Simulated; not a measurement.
# Ti2Sb2Ca, a composed functional: a self-consistent calculation at fixed positions

Program: an electronic-structure code (development build), plane waves with its own PAW datasets. The cell is a known structure type with other elements put in, then strained and with its atoms displaced. It was generated, and needn't be a real material.

## Input

Lengths are in Å, energies in eV and positions fractional. Keys for the starting density, mixing and convergence are left out.

```yaml
crystal:
  lattice:
    - [2.31376, 3.566211, 0.149195]
    - [-2.272356, 3.542306, 0.108733]
    - [0.066121, 0.243344, 7.175915]
  atoms:
    - { symbol: Ti, position: [0.313673, 0.329656, 0.629028] }
    - { symbol: Ti, position: [0.721576, 0.695842, 0.364494] }
    - { symbol: Sb, position: [0.322054, 0.330037, 0.242648] }
    - { symbol: Sb, position: [0.630673, 0.667934, 0.756642] }
    - { symbol: Ca, position: [0.009516, 0.997143, 0.995918] }
kpoints:
  mp_grid: { grid: [5, 5, 3], shift: [0.5, 0.0, 0.5] }
magnetization:
  spin_polarized: false
scf:
  occupations: { method: fermi_dirac }
  lower_state_search: "off"
hamiltonian:
  pseudopotentials: { kind: paw }
  xc:
    exchange: { pbe: { weight: 1.0, kappa: 1.276, mu: 0.1163 } }
    correlation: lyp
basis:
  ecutwfc: 420
```

## Result

- Free energy: -19510.4563 eV per cell, -3902.0913 eV per atom (its zero depends on the PAW datasets)
- Energy extrapolated to zero smearing: -19510.3523 eV per cell
- Valence electrons: 64
- k-points at the start of the run: 38
- Spin: not polarised

Electrons near each atom are the smooth valence density's integral over a sphere (radii in Å: Ti 1.40, Sb 1.40, Ca 1.40). The spheres may overlap, only waves up to 11 Å⁻¹ are summed, and the values aren't ionic charges.

| Atom | Electrons |
|---|---|
| Ti 1 | 10.91 |
| Ti 2 | 10.92 |
| Sb 3 | 13.49 |
| Sb 4 | 13.49 |
| Ca 5 | 8.60 |

Long-wave Fourier components of the smooth valence density, as its integral over the cell times exp(-iG·r), in electrons:

| h k l | d, Å | Re | Im |
|---|---|---|---|
| 0 0 1 | 7.162 | -4.65 | -0.07 |
| 1 0 0 | 3.869 | -10.2 | -1.66 |
| 0 1 0 | 3.834 | -10.7 | 0.62 |
| 0 0 2 | 3.581 | -15.3 | 0.19 |
| 1 1 0 | 3.548 | -14.8 | 0.72 |
| 1 0 1 | 3.482 | 4.02 | -4.12 |
| 0 1 1 | 3.413 | 3.72 | -0.78 |
| 0 1 -1 | 3.348 | 16.4 | 0.66 |
| 1 0 -1 | 3.331 | 13.4 | 2.83 |
| 1 1 1 | 3.271 | 23.0 | 2.48 |
| 1 1 -1 | 3.094 | 3.71 | -6.09 |
| 1 0 2 | 2.700 | 0.72 | 2.06 |
| 0 1 2 | 2.648 | 0.15 | 0.86 |
| 1 1 2 | 2.613 | 22.2 | -0.10 |

This state isn't known to be the ground state.
